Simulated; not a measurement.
# K2Cl2O6, HSE06: a self-consistent calculation at fixed positions

Program: an electronic-structure code (development build), plane waves with its own PAW datasets. The cell is strained, with displaced atoms. It was generated, and needn't be a real material.

## Input

Lengths are in Å, energies in eV and positions fractional. Keys for the starting density, mixing and convergence are left out.

```yaml
crystal:
  lattice:
    - [4.604034, -0.044322, -0.080523]
    - [-0.053302, 5.740289, 0.09755]
    - [2.068205, 0.094843, 6.449937]
  atoms:
    - { symbol: K, position: [0.652694, 0.266824, 0.70032] }
    - { symbol: K, position: [0.355375, 0.740838, 0.302927] }
    - { symbol: Cl, position: [0.96387, 0.254444, 0.178244] }
    - { symbol: Cl, position: [0.061237, 0.739965, 0.827441] }
    - { symbol: O, position: [0.276699, 0.241515, 0.123897] }
    - { symbol: O, position: [0.701097, 0.754078, 0.885911] }
    - { symbol: O, position: [0.835099, 0.452689, 0.303608] }
    - { symbol: O, position: [0.150941, 0.972461, 0.707168] }
    - { symbol: O, position: [0.153864, 0.527478, 0.69145] }
    - { symbol: O, position: [0.853857, 0.03913, 0.297544] }
kpoints:
  mp_grid: { grid: [3, 2, 2], shift: [0, 0, 0] }
magnetization:
  spin_polarized: false
scf:
  occupations: { method: fermi_dirac }
hamiltonian:
  pseudopotentials: { kind: paw }
  xc: hse06
basis:
  ecutwfc: 420
```

## Result

The hybrid ran on the mesh above. Its free energy and density were then corrected to a 4×3×3 mesh, by adding the change that a PBE run showed between the two meshes.

- Free energy: -8631.4545 eV per cell, -863.1455 eV per atom (its zero depends on the PAW datasets)
- Valence electrons: 68
- k-points at the start of the run: 8
- Spin: not polarised

Electrons near each atom are the smooth valence density's integral over a sphere (radii in Å: K 1.40, Cl 1.28, O 0.95). The spheres may overlap, only waves up to 11 Å⁻¹ are summed, and the values aren't ionic charges.

| Atom | Electrons |
|---|---|
| K 1 | 7.83 |
| K 2 | 7.83 |
| Cl 3 | 9.82 |
| Cl 4 | 8.22 |
| O 5 | 6.11 |
| O 6 | 5.74 |
| O 7 | 5.96 |
| O 8 | 5.83 |
| O 9 | 5.82 |
| O 10 | 5.99 |

Long-wave Fourier components of the smooth valence density, as the integral over the cell of the density times exp(-iG·r), in electrons:

| h k l | d, Å | Re | Im |
|---|---|---|---|
| 0 0 1 | 6.482 | 1.60 | -0.34 |
| 0 1 0 | 5.737 | -1.14 | -1.08 |
| 1 0 0 | 4.407 | 10.5 | -0.41 |
| 0 1 1 | 4.371 | -6.30 | -0.02 |
| 1 0 1 | 4.263 | 2.87 | -0.57 |
| 0 1 -1 | 4.225 | 8.29 | 1.01 |
| 1 -1 0 | 3.544 | -4.96 | 1.11 |
| 1 1 0 | 3.448 | 6.23 | -2.09 |
| 1 -1 1 | 3.429 | 23.0 | -0.37 |
| 1 1 1 | 3.414 | -22.9 | -0.55 |
| 0 0 2 | 3.241 | -26.8 | 0.26 |
| 1 0 -1 | 3.236 | -1.96 | 0.14 |
| 1 0 2 | 3.069 | -17.8 | -0.51 |
| 0 2 0 | 2.869 | -8.29 | 0.40 |

This state isn't known to be the ground state.
